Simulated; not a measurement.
# Co2Cl4, r2SCANh: a self-consistent calculation at fixed positions

Program: an electronic-structure code (development build), plane waves with its own PAW datasets. The cell is strained, with displaced atoms. It was generated, and needn't be a real material.

## Input

Lengths are in Å, energies in eV and positions fractional. Keys for the starting density, mixing and convergence are left out.

```yaml
crystal:
  lattice:
    - [5.406989, 3.060614, 0.044026]
    - [-1.832077, 3.112138, -0.003136]
    - [-1.7788, 1.062238, 5.921153]
  atoms:
    - { symbol: Co, position: [0.004057, 0.004293, 0.022314] }
    - { symbol: Co, position: [0.485365, 0.492402, 0.993777] }
    - { symbol: Cl, position: [0.289996, 0.117456, 0.781743] }
    - { symbol: Cl, position: [0.788845, 0.61807, 0.761687] }
    - { symbol: Cl, position: [0.203337, 0.393533, 0.236174] }
    - { symbol: Cl, position: [0.719316, 0.889616, 0.233225] }
kpoints:
  mp_grid: { grid: [2, 4, 2], shift: [0, 0, 0] }
magnetization:
  spin_polarized: false
scf:
  occupations: { method: fermi_dirac }
hamiltonian:
  pseudopotentials: { kind: paw }
  xc: r2scanh
basis:
  ecutwfc: 500
```

## Result

The hybrid ran on the mesh above. Its free energy and density were then corrected to a 3×5×3 mesh, by adding the change that an r2SCAN run showed between the two meshes.

- Free energy: -14596.8522 eV per cell, -2432.8087 eV per atom (its zero depends on the PAW datasets)
- Valence electrons: 62
- k-points at the start of the run: 12
- Spin: not polarised

Electrons near each atom are the smooth valence density's integral over a sphere (radii in Å: Co 1.39, Cl 1.28). The spheres may overlap, only waves up to 11 Å⁻¹ are summed, and the values aren't ionic charges.

| Atom | Electrons |
|---|---|
| Co 1 | 16.18 |
| Co 2 | 16.12 |
| Cl 3 | 6.22 |
| Cl 4 | 6.17 |
| Cl 5 | 6.22 |
| Cl 6 | 6.20 |

Long-wave Fourier components of the smooth valence density, as its integral over the cell times exp(-iG·r), in electrons:

| h k l | d, Å | Re | Im |
|---|---|---|---|
| 1 0 0 | 6.134 | 0.61 | -1.60 |
| 0 0 1 | 5.930 | 33.4 | -1.61 |
| 1 0 -1 | 4.647 | -0.21 | 0.90 |
| 1 0 1 | 3.961 | -0.20 | -5.09 |
| 0 1 0 | 3.456 | -0.05 | -0.92 |
| 0 1 1 | 3.453 | 0.31 | -3.64 |
| 1 -1 -1 | 3.092 | 13.2 | 1.29 |
| 2 0 0 | 3.067 | 12.4 | 1.77 |
| 1 1 0 | 3.050 | 13.5 | 1.48 |
| 1 -1 0 | 2.973 | 30.9 | 0.72 |
| 0 0 2 | 2.965 | 11.2 | -1.97 |
| 1 1 1 | 2.932 | 30.6 | -0.48 |
| 2 0 -1 | 2.920 | 29.4 | 3.00 |
| 1 0 -2 | 2.852 | -1.64 | 2.87 |

This state isn't known to be the ground state.
